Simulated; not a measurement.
# Si6Ni6Ce3, PBE: a self-consistent calculation at fixed positions

Program: an electronic-structure code (development build), plane waves with its own PAW datasets. The cell is a slab in vacuum. It was generated, and needn't be a real material.

## Input

Lengths are in Å, energies in eV and positions fractional. Keys for the starting density, mixing and convergence are left out.

```yaml
crystal:
  lattice:
    - [4.10662, 0.0, 0.0]
    - [2.262808, -5.241584, 0.0]
    - [0.0, 0.0, 27.5631847]
  atoms:
    - { symbol: Si, position: [0.171899, 0.552693, 0.40993225] }
    - { symbol: Si, position: [0.055167, 0.799246, 0.54566149] }
    - { symbol: Si, position: [0.947486, 0.078475, 0.69161764] }
    - { symbol: Si, position: [0.63331, 0.733021, 0.30956581] }
    - { symbol: Si, position: [0.524158, 0.042476, 0.45469413] }
    - { symbol: Si, position: [0.343465, 0.357635, 0.58106728] }
    - { symbol: Ni, position: [0.675311, 0.642044, 0.39994072] }
    - { symbol: Ni, position: [0.485129, 0.98942, 0.53319885] }
    - { symbol: Ni, position: [0.353985, 0.25387, 0.67377702] }
    - { symbol: Ni, position: [0.110981, 0.582838, 0.30838236] }
    - { symbol: Ni, position: [0.027449, 0.898926, 0.46361226] }
    - { symbol: Ni, position: [0.028749, 0.069969, 0.60415617] }
    - { symbol: Ce, position: [0.908223, 0.125762, 0.36215856] }
    - { symbol: Ce, position: [0.74771, 0.43955, 0.4894601] }
    - { symbol: Ce, position: [0.715383, 0.698438, 0.63310109] }
kpoints:
  mp_grid: { grid: [5, 4, 1], shift: [0.5, 0.5, 0.0] }
magnetization:
  spin_polarized: false
scf:
  occupations: { method: fermi_dirac }
  lower_state_search: "off"
hamiltonian:
  pseudopotentials: { kind: paw }
  xc: pbe
efield:
  axis: 3
  dipole_correction: true
basis:
  ecutwfc: 420
```

## Result

- Free energy: -58581.7799 eV per cell, -3905.4520 eV per atom (its zero depends on the PAW datasets)
- Energy extrapolated to zero smearing: -58581.3948 eV per cell
- Valence electrons: 168
- k-points at the start of the run: 10
- Spin: not polarised

Electrons near each atom are the smooth valence density's integral over a sphere (radii in Å: Si 1.40, Ni 1.38, Ce 1.40). The spheres may overlap, only waves up to 11 Å⁻¹ are summed, and the values aren't ionic charges.

| Atom | Electrons |
|---|---|
| Si 1 | 4.03 |
| Si 2 | 3.80 |
| Si 3 | 3.21 |
| Si 4 | 4.20 |
| Si 5 | 4.15 |
| Si 6 | 3.37 |
| Ni 7 | 18.21 |
| Ni 8 | 18.07 |
| Ni 9 | 17.57 |
| Ni 10 | 17.80 |
| Ni 11 | 18.26 |
| Ni 12 | 17.80 |
| Ce 13 | 9.25 |
| Ce 14 | 9.40 |
| Ce 15 | 9.32 |

Long-wave Fourier components of the smooth valence density, as its integral over the cell times exp(-iG·r), in electrons:

| h k l | d, Å | Re | Im |
|---|---|---|---|
| 0 0 1 | 27.563 | -123 | -1.99 |
| 0 0 2 | 13.782 | 31.5 | -0.61 |
| 0 0 3 | 9.188 | 26.3 | 2.92 |
| 0 0 4 | 6.891 | -20.3 | 2.47 |
| 0 0 5 | 5.513 | -10.9 | -12.1 |
| 0 1 0 | 5.242 | 16.0 | 9.26 |
| 0 1 1 | 5.149 | 7.73 | 14.5 |
| 0 1 -1 | 5.149 | -50.6 | -34.9 |
| 0 1 2 | 4.899 | -1.60 | -16.0 |
| 0 1 -2 | 4.899 | 59.2 | 39.8 |
| 0 0 6 | 4.594 | 19.0 | 13.7 |
| 0 1 3 | 4.553 | -15.0 | 2.22 |
| 0 1 -3 | 4.553 | -32.5 | -24.7 |
| 0 1 4 | 4.172 | 13.4 | 2.79 |

This state isn't known to be the ground state.
